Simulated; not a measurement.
# RbEuCl3, r2SCAN: a self-consistent calculation at fixed positions

Program: an electronic-structure code (development build), plane waves with its own PAW datasets. The cell is a known structure type with other elements put in, at an estimated volume. It was generated, and needn't be a real material.

## Input

Lengths are in Å, energies in eV and positions fractional. Keys for the starting density, mixing and convergence are left out.

```yaml
crystal:
  lattice:
    - [5.478526, 0.0, 0.0]
    - [0.0, 5.478526, 0.0]
    - [0.0, 0.0, 5.508918]
  atoms:
    - { symbol: Rb, position: [0.0, 0.0, 0.0] }
    - { symbol: Eu, position: [0.5, 0.5, 0.512] }
    - { symbol: Cl, position: [0.5, 0.5, 0.974] }
    - { symbol: Cl, position: [0.0, 0.5, 0.5] }
    - { symbol: Cl, position: [0.5, 0.0, 0.5] }
kpoints:
  mp_grid: { grid: [4, 4, 3], shift: [0.5, 0.5, 0.0] }
magnetization:
  spin_polarized: false
scf:
  occupations: { method: fermi_dirac }
  lower_state_search: standard
hamiltonian:
  pseudopotentials: { kind: paw }
  xc: r2scan
basis:
  ecutwfc: 500
```

## Result

- Free energy: -15313.2333 eV per cell, -3062.6467 eV per atom (its zero depends on the PAW datasets)
- Energy extrapolated to zero smearing: -15313.1543 eV per cell
- Valence electrons: 47
- k-points at the start of the run: 24 (the crystal's symmetry wasn't imposed)
- Spin: not polarised

Electrons near each atom are the smooth valence density's integral over a sphere (radii in Å: Rb 1.40, Eu 1.40, Cl 1.28). The spheres may overlap, only waves up to 11 Å⁻¹ are summed, and the values aren't ionic charges.

| Atom | Electrons |
|---|---|
| Rb 1 | 7.42 |
| Eu 2 | 14.89 |
| Cl 3 | 6.29 |
| Cl 4 | 6.27 |
| Cl 5 | 6.27 |

Long-wave Fourier components of the smooth valence density, as its integral over the cell times exp(-iG·r), in electrons:

| h k l | d, Å | Re | Im |
|---|---|---|---|
| 0 0 1 | 5.509 | -12.9 | 2.01 |
| 0 1 0 | 5.479 | -12.9 | 0.00 |
| 1 0 0 | 5.479 | -12.9 | 0.00 |
| 0 1 1 | 3.885 | 12.4 | -1.68 |
| 0 1 -1 | 3.885 | 12.4 | 1.68 |
| 1 0 1 | 3.885 | 12.4 | -1.68 |
| 1 0 -1 | 3.885 | 12.4 | 1.68 |
| 1 1 0 | 3.874 | 12.4 | 0.00 |
| 1 -1 0 | 3.874 | 12.4 | 0.00 |
| 1 1 1 | 3.169 | 5.66 | 1.41 |
| 1 1 -1 | 3.169 | 5.66 | -1.41 |
| 1 -1 1 | 3.169 | 5.67 | 1.41 |
| 1 -1 -1 | 3.169 | 5.66 | -1.41 |
| 0 0 2 | 2.755 | 21.8 | -0.32 |

This state isn't known to be the ground state.
